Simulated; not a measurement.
# Fe2Cl4Lu3As3, a composed functional: a self-consistent calculation at fixed positions

Program: an electronic-structure code (development build), plane waves with its own PAW datasets. The cell is a stack of two films. It was generated, and needn't be a real material.

## Input

Lengths are in Å, energies in eV and positions fractional. Keys for the starting density, mixing and convergence are left out.

```yaml
crystal:
  lattice:
    - [3.899085, -0.004341, -0.044272]
    - [1.945782, 3.406334, -0.023836]
    - [-0.253539, -0.01124, 22.44699]
  atoms:
    - { symbol: Fe, position: [0.616758, 0.328788, 0.116192] }
    - { symbol: Fe, position: [0.29166, 0.006277, 0.346299] }
    - { symbol: Cl, position: [0.28771, 0.998274, 0.059989] }
    - { symbol: Cl, position: [0.960025, 0.659984, 0.292649] }
    - { symbol: Cl, position: [0.933877, 0.645269, 0.171047] }
    - { symbol: Cl, position: [0.629004, 0.324274, 0.399371] }
    - { symbol: Lu, position: [0.598304, 0.534139, 0.510207] }
    - { symbol: Lu, position: [0.922075, 0.868754, 0.681738] }
    - { symbol: Lu, position: [0.27755, 0.192763, 0.855075] }
    - { symbol: As, position: [0.277734, 0.190848, 0.597315] }
    - { symbol: As, position: [0.597358, 0.551482, 0.767885] }
    - { symbol: As, position: [0.930195, 0.855109, 0.94197] }
kpoints:
  mp_grid: { grid: [5, 5, 1], shift: [0.0, 0.0, 0.5] }
magnetization:
  spin_polarized: false
scf:
  occupations: { method: fermi_dirac, width: 0.0103 }
  lower_state_search: "off"
hamiltonian:
  pseudopotentials: { kind: paw }
  xc: { exchange: rpw86, correlation: pbe }
basis:
  ecutwfc: 420
```

## Result

- Free energy: -72470.5826 eV per cell, -6039.2152 eV per atom (its zero depends on the PAW datasets)
- Energy extrapolated to zero smearing: -72470.5798 eV per cell
- Valence electrons: 180
- k-points at the start of the run: 13
- Spin: not polarised

Electrons near each atom are the smooth valence density's integral over a sphere (radii in Å: Fe 1.40, Cl 1.28, Lu 1.40, As 1.40). The spheres may overlap, only waves up to 11 Å⁻¹ are summed, and the values aren't ionic charges.

| Atom | Electrons |
|---|---|
| Fe 1 | 15.06 |
| Fe 2 | 15.16 |
| Cl 3 | 6.13 |
| Cl 4 | 6.17 |
| Cl 5 | 6.17 |
| Cl 6 | 6.26 |
| Lu 7 | 22.74 |
| Lu 8 | 22.76 |
| Lu 9 | 22.75 |
| As 10 | 14.15 |
| As 11 | 14.13 |
| As 12 | 13.76 |

Long-wave Fourier components of the smooth valence density, as its integral over the cell times exp(-iG·r), in electrons:

| h k l | d, Å | Re | Im |
|---|---|---|---|
| 0 0 1 | 22.443 | -11.3 | 29.3 |
| 0 0 2 | 11.221 | -2.53 | -0.04 |
| 0 0 3 | 7.481 | -7.43 | -2.60 |
| 0 0 4 | 5.611 | -26.4 | -10.4 |
| 0 0 5 | 4.489 | -35.6 | 16.7 |
| 0 0 6 | 3.740 | 26.4 | -5.75 |
| 0 1 0 | 3.409 | 5.21 | -6.01 |
| 1 0 0 | 3.387 | -11.1 | -0.69 |
| 1 1 0 | 3.381 | 1.33 | -5.14 |
| 0 1 -1 | 3.370 | 14.9 | -14.6 |
| 0 1 1 | 3.369 | 8.65 | -0.05 |
| 1 0 -1 | 3.359 | 10.6 | -12.4 |
| 1 1 -1 | 3.353 | 1.77 | 28.4 |
| 1 0 1 | 3.340 | 15.4 | 4.18 |

This state isn't known to be the ground state.
